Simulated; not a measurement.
# Dy2Co4, a composed functional: a self-consistent calculation at fixed positions

Program: an electronic-structure code (development build), plane waves with its own PAW datasets. The cell is a known structure type with other elements put in, at an estimated volume. It was generated, and needn't be a real material.

## Input

Lengths are in Å, energies in eV and positions fractional. Keys for the starting density, mixing and convergence are left out.

```yaml
crystal:
  lattice:
    - [0.0, 3.687968, 3.687968]
    - [3.687968, 0.0, 3.687968]
    - [3.687968, 3.687968, 0.0]
  atoms:
    - { symbol: Dy, position: [0.0, 0.0, 0.0] }
    - { symbol: Dy, position: [0.25, 0.25, 0.25] }
    - { symbol: Co, position: [0.625, 0.625, 0.625] }
    - { symbol: Co, position: [0.125, 0.625, 0.625] }
    - { symbol: Co, position: [0.625, 0.625, 0.125] }
    - { symbol: Co, position: [0.625, 0.125, 0.625] }
kpoints:
  mp_grid: { grid: [3, 3, 3], shift: [0, 0, 0] }
magnetization:
  spin_polarized: false
scf:
  occupations: { method: fermi_dirac }
hamiltonian:
  pseudopotentials: { kind: paw }
  xc:
    exchange: pbe
    correlation: pbe
    exx: { coeff: 0.387, omega: 0.301 }
basis:
  ecutwfc: 420
```

## Result

The hybrid ran on the mesh above. Its free energy and density were then corrected to a 4×4×4 mesh, by adding the change that a PBE run showed between the two meshes.

- Free energy: -41687.6692 eV per cell, -6947.9449 eV per atom (its zero depends on the PAW datasets)
- Valence electrons: 108
- Spin: not polarised

Electrons near each atom are the smooth valence density's integral over a sphere (radii in Å: Dy 1.40, Co 1.39). The spheres may overlap, only waves up to 11 Å⁻¹ are summed, and the values aren't ionic charges.

| Atom | Electrons |
|---|---|
| Dy 1 | 18.08 |
| Dy 2 | 18.08 |
| Co 3 | 16.60 |
| Co 4 | 16.55 |
| Co 5 | 16.60 |
| Co 6 | 16.60 |

Long-wave Fourier components of the smooth valence density, as its integral over the cell times exp(-iG·r), in electrons:

| h k l | d, Å | Re | Im |
|---|---|---|---|
| 0 0 1 | 4.258 | -5.03 | 5.03 |
| 0 1 0 | 4.258 | -5.04 | 5.04 |
| 1 0 0 | 4.258 | -5.12 | 5.12 |
| 1 1 1 | 4.258 | -5.03 | -5.03 |
| 0 1 1 | 3.688 | 0.00 | 0.05 |
| 1 0 1 | 3.688 | 0.00 | -0.05 |
| 0 1 -1 | 2.608 | 23.0 | 0.00 |
| 1 0 -1 | 2.608 | 22.9 | 0.00 |
| 1 1 2 | 2.608 | 22.9 | 0.00 |
| 1 2 1 | 2.608 | 23.0 | 0.00 |
| 1 -1 0 | 2.608 | 22.9 | 0.00 |
| 2 1 1 | 2.608 | 22.9 | 0.00 |
| 0 1 2 | 2.224 | 24.7 | 24.7 |
| 0 2 1 | 2.224 | 24.8 | 24.8 |

This state isn't known to be the ground state.
